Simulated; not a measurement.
# I6KYCs2, PBE: a self-consistent calculation at fixed positions

Program: an electronic-structure code (development build), plane waves with its own PAW datasets. The cell is a known structure type with other elements put in, at an estimated volume. It was generated, and needn't be a real material.

## Input

Lengths are in Å, energies in eV and positions fractional. Keys for the starting density, mixing and convergence are left out.

```yaml
crystal:
  lattice:
    - [0.0, 5.831856, 5.831856]
    - [5.831856, 0.0, 5.831856]
    - [5.831856, 5.831856, 0.0]
  atoms:
    - { symbol: I, position: [0.775, 0.225, 0.225] }
    - { symbol: I, position: [0.225, 0.775, 0.225] }
    - { symbol: I, position: [0.225, 0.775, 0.775] }
    - { symbol: I, position: [0.775, 0.225, 0.775] }
    - { symbol: I, position: [0.225, 0.225, 0.775] }
    - { symbol: I, position: [0.775, 0.775, 0.225] }
    - { symbol: K, position: [0.5, 0.5, 0.5] }
    - { symbol: "Y", position: [0.0, 0.0, 0.0] }
    - { symbol: Cs, position: [0.25, 0.25, 0.25] }
    - { symbol: Cs, position: [0.75, 0.75, 0.75] }
kpoints:
  mp_grid: { grid: [3, 3, 3], shift: [0.0, 0.0, 0.0] }
magnetization:
  spin_polarized: false
scf:
  occupations: { method: fermi_dirac }
  lower_state_search: "off"
hamiltonian:
  pseudopotentials: { kind: paw }
  xc: pbe
basis:
  ecutwfc: 420
```

## Result

- Free energy: -61815.9976 eV per cell, -6181.5998 eV per atom (its zero depends on the PAW datasets)
- Energy extrapolated to zero smearing: -61815.9976 eV per cell
- Valence electrons: 140
- k-points at the start of the run: 4
- Spin: not polarised

Electrons near each atom are the smooth valence density's integral over a sphere (radii in Å: I 1.40, K 1.40, Y 1.40, Cs 1.40). The spheres may overlap, only waves up to 11 Å⁻¹ are summed, and the values aren't ionic charges.

| Atom | Electrons |
|---|---|
| I 1 | 15.27 |
| I 2 | 15.27 |
| I 3 | 15.27 |
| I 4 | 15.27 |
| I 5 | 15.27 |
| I 6 | 15.27 |
| K 7 | 7.90 |
| Y 8 | 9.55 |
| Cs 9 | 6.68 |
| Cs 10 | 6.68 |

Long-wave Fourier components of the smooth valence density, as its integral over the cell times exp(-iG·r), in electrons:

| h k l | d, Å | Re | Im |
|---|---|---|---|
| 0 0 1 | 6.734 | 15.7 | 0.00 |
| 0 1 0 | 6.734 | 15.7 | 0.00 |
| 1 0 0 | 6.734 | 15.7 | 0.00 |
| 1 1 1 | 6.734 | 15.7 | 0.00 |
| 0 1 1 | 5.832 | 34.0 | 0.00 |
| 1 0 1 | 5.832 | 34.0 | 0.00 |
| 1 1 0 | 5.832 | 34.0 | 0.00 |
| 0 1 -1 | 4.124 | 0.12 | 0.00 |
| 1 0 -1 | 4.124 | 0.12 | 0.00 |
| 1 1 2 | 4.124 | 0.12 | 0.00 |
| 1 2 1 | 4.124 | 0.12 | 0.00 |
| 1 -1 0 | 4.124 | 0.12 | 0.00 |
| 2 1 1 | 4.124 | 0.12 | 0.00 |
| 0 1 2 | 3.517 | -2.73 | 0.00 |

This state isn't known to be the ground state.
